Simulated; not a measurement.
# NBrSr2, BLYP: a self-consistent calculation at fixed positions

Program: an electronic-structure code (development build), plane waves with its own PAW datasets. The cell is a known structure type with other elements put in, at an estimated volume. It was generated, and needn't be a real material.

## Input

Lengths are in Å, energies in eV and positions fractional. Keys for the starting density, mixing and convergence are left out.

```yaml
crystal:
  lattice:
    - [2.001534, 3.466752, 0.0]
    - [-2.001534, 3.466752, 0.0]
    - [0.0, -2.311168, 7.170955]
  atoms:
    - { symbol: "N", position: [0.5, 0.5, 0.5] }
    - { symbol: Br, position: [0.0, 0.0, 0.0] }
    - { symbol: Sr, position: [0.2308, 0.2308, 0.6924] }
    - { symbol: Sr, position: [0.7692, 0.7692, 0.3076] }
kpoints:
  mp_grid: { grid: [5, 5, 3], shift: [0.5, 0.5, 0.0] }
magnetization:
  spin_polarized: false
scf:
  occupations: { method: fermi_dirac }
  lower_state_search: "off"
hamiltonian:
  pseudopotentials: { kind: paw }
  xc: blyp
basis:
  ecutwfc: 420
```

## Result

- Free energy: -10298.9400 eV per cell, -2574.7350 eV per atom (its zero depends on the PAW datasets)
- Energy extrapolated to zero smearing: -10298.9400 eV per cell
- Valence electrons: 32
- k-points at the start of the run: 24
- Spin: not polarised

Electrons near each atom are the smooth valence density's integral over a sphere (radii in Å: N 1.02, Br 1.40, Sr 1.40). The spheres may overlap, only waves up to 11 Å⁻¹ are summed, and the values aren't ionic charges.

| Atom | Electrons |
|---|---|
| N 1 | 4.65 |
| Br 2 | 6.18 |
| Sr 3 | 8.10 |
| Sr 4 | 8.10 |

Long-wave Fourier components of the smooth valence density, as its integral over the cell times exp(-iG·r), in electrons:

| h k l | d, Å | Re | Im |
|---|---|---|---|
| 0 0 1 | 7.171 | -4.94 | 0.00 |
| 0 0 2 | 3.586 | -0.46 | 0.00 |
| 0 1 0 | 3.423 | 0.86 | 0.00 |
| 1 0 0 | 3.423 | 0.86 | 0.00 |
| 1 1 -1 | 3.423 | 0.86 | 0.00 |
| 0 1 -1 | 3.300 | -2.78 | 0.00 |
| 1 0 -1 | 3.300 | -2.78 | 0.00 |
| 1 1 0 | 3.300 | -2.78 | 0.00 |
| 0 1 1 | 2.914 | 14.3 | 0.00 |
| 1 0 1 | 2.914 | 14.3 | 0.00 |
| 1 1 -2 | 2.914 | 14.3 | 0.00 |
| 0 1 -2 | 2.700 | 3.77 | 0.00 |
| 1 0 -2 | 2.700 | 3.77 | 0.00 |
| 1 1 1 | 2.700 | 3.77 | 0.00 |

This state isn't known to be the ground state.
